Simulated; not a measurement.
# Be2Cl2Pt2, a composed functional: a self-consistent calculation at fixed positions

Program: an electronic-structure code (development build), plane waves with its own PAW datasets. The cell is a known structure type with other elements put in, at an estimated volume. It was generated, and needn't be a real material.

## Input

Lengths are in Å, energies in eV and positions fractional. Keys for the starting density, mixing and convergence are left out.

```yaml
crystal:
  lattice:
    - [3.863421, 0.0, 0.0]
    - [0.0, 3.372828, 0.0]
    - [0.0, 0.0, 8.084566]
  atoms:
    - { symbol: Be, position: [0.0, 0.5, 0.1148] }
    - { symbol: Be, position: [0.5, 0.0, 0.8852] }
    - { symbol: Cl, position: [0.0, 0.0, 0.3279] }
    - { symbol: Cl, position: [0.5, 0.5, 0.6721] }
    - { symbol: Pt, position: [0.0, 0.0, 0.9542] }
    - { symbol: Pt, position: [0.5, 0.5, 0.0458] }
kpoints:
  mp_grid: { grid: [5, 5, 3], shift: [0.0, 0.5, 0.5] }
magnetization:
  spin_polarized: false
scf:
  occupations: { method: fermi_dirac }
  lower_state_search: "off"
hamiltonian:
  pseudopotentials: { kind: paw }
  xc: { exchange: r2scan, correlation: pbe }
basis:
  ecutwfc: 500
```

## Result

- Free energy: -27423.7009 eV per cell, -4570.6168 eV per atom (its zero depends on the PAW datasets)
- Energy extrapolated to zero smearing: -27423.6672 eV per cell
- Valence electrons: 54
- k-points at the start of the run: 18
- Spin: not polarised

Electrons near each atom are the smooth valence density's integral over a sphere (radii in Å: Be 1.31, Cl 1.28, Pt 1.40). The spheres may overlap, only waves up to 11 Å⁻¹ are summed, and the values aren't ionic charges.

| Atom | Electrons |
|---|---|
| Be 1 | 3.56 |
| Be 2 | 3.56 |
| Cl 3 | 6.15 |
| Cl 4 | 6.15 |
| Pt 5 | 17.55 |
| Pt 6 | 17.55 |

Long-wave Fourier components of the smooth valence density, as its integral over the cell times exp(-iG·r), in electrons:

| h k l | d, Å | Re | Im |
|---|---|---|---|
| 0 0 1 | 8.085 | 28.3 | 0.00 |
| 0 0 2 | 4.042 | 17.6 | 0.00 |
| 1 0 1 | 3.486 | 0.00 | -1.50 |
| 1 0 -1 | 3.486 | 0.00 | 1.50 |
| 0 1 1 | 3.113 | 0.00 | 0.58 |
| 0 1 -1 | 3.113 | 0.00 | -0.58 |
| 1 0 2 | 2.793 | 0.00 | 15.0 |
| 1 0 -2 | 2.793 | 0.00 | -15.0 |
| 0 0 3 | 2.695 | 18.5 | 0.00 |
| 0 1 2 | 2.590 | 0.00 | 15.4 |
| 0 1 -2 | 2.590 | 0.00 | -15.4 |
| 1 1 0 | 2.541 | 22.9 | 0.00 |
| 1 -1 0 | 2.541 | 22.9 | 0.00 |
| 1 1 1 | 2.424 | 14.0 | 0.00 |

This state isn't known to be the ground state.
